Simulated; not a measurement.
# Sr2H2Si2, PBE: a self-consistent calculation at fixed positions

Program: an electronic-structure code (development build), plane waves with its own PAW datasets. The cell is a known structure type with other elements put in, at an estimated volume. It was generated, and needn't be a real material.

## Input

Lengths are in Å, energies in eV and positions fractional. Keys for the starting density, mixing and convergence are left out.

```yaml
crystal:
  lattice:
    - [3.871651, 0.0, 0.0]
    - [0.0, 3.871651, 0.0]
    - [0.0, 0.0, 6.573308]
  atoms:
    - { symbol: Sr, position: [0.0, 0.5, 0.199] }
    - { symbol: Sr, position: [0.5, 0.0, 0.801] }
    - { symbol: H, position: [0.0, 0.0, 0.0] }
    - { symbol: H, position: [0.5, 0.5, 0.0] }
    - { symbol: Si, position: [0.0, 0.5, 0.66] }
    - { symbol: Si, position: [0.5, 0.0, 0.34] }
kpoints:
  mp_grid: { grid: [5, 5, 3], shift: [0.0, 0.0, 0.5] }
magnetization:
  spin_polarized: false
scf:
  occupations: { method: gaussian, width: 0.0221 }
  lower_state_search: "off"
hamiltonian:
  pseudopotentials: { kind: paw }
  xc: pbe
basis:
  ecutwfc: 420
```

## Result

- Free energy: -8389.3285 eV per cell, -1398.2214 eV per atom (its zero depends on the PAW datasets)
- Energy extrapolated to zero smearing: -8389.3280 eV per cell
- Valence electrons: 30
- k-points at the start of the run: 12
- Spin: not polarised

Electrons near each atom are the smooth valence density's integral over a sphere (radii in Å: Sr 1.40, H 0.66, Si 1.40). The spheres may overlap, only waves up to 11 Å⁻¹ are summed, and the values aren't ionic charges.

| Atom | Electrons |
|---|---|
| Sr 1 | 8.29 |
| Sr 2 | 8.29 |
| H 3 | 0.66 |
| H 4 | 0.66 |
| Si 5 | 3.02 |
| Si 6 | 3.02 |

Long-wave Fourier components of the smooth valence density, as its integral over the cell times exp(-iG·r), in electrons:

| h k l | d, Å | Re | Im |
|---|---|---|---|
| 0 0 1 | 6.573 | 3.81 | 0.00 |
| 0 1 1 | 3.336 | 0.00 | 7.64 |
| 0 1 -1 | 3.336 | 0.00 | -7.64 |
| 1 0 1 | 3.336 | 0.00 | -7.64 |
| 1 0 -1 | 3.336 | 0.00 | 7.64 |
| 0 0 2 | 3.287 | -7.70 | 0.00 |
| 1 1 0 | 2.738 | -8.28 | 0.00 |
| 1 -1 0 | 2.738 | -8.28 | 0.00 |
| 1 1 1 | 2.527 | -0.50 | 0.00 |
| 1 1 -1 | 2.527 | -0.50 | 0.00 |
| 1 -1 1 | 2.527 | -0.50 | 0.00 |
| 1 -1 -1 | 2.527 | -0.50 | 0.00 |
| 0 1 2 | 2.506 | 0.00 | 5.19 |
| 0 1 -2 | 2.506 | 0.00 | -5.19 |

This state isn't known to be the ground state.
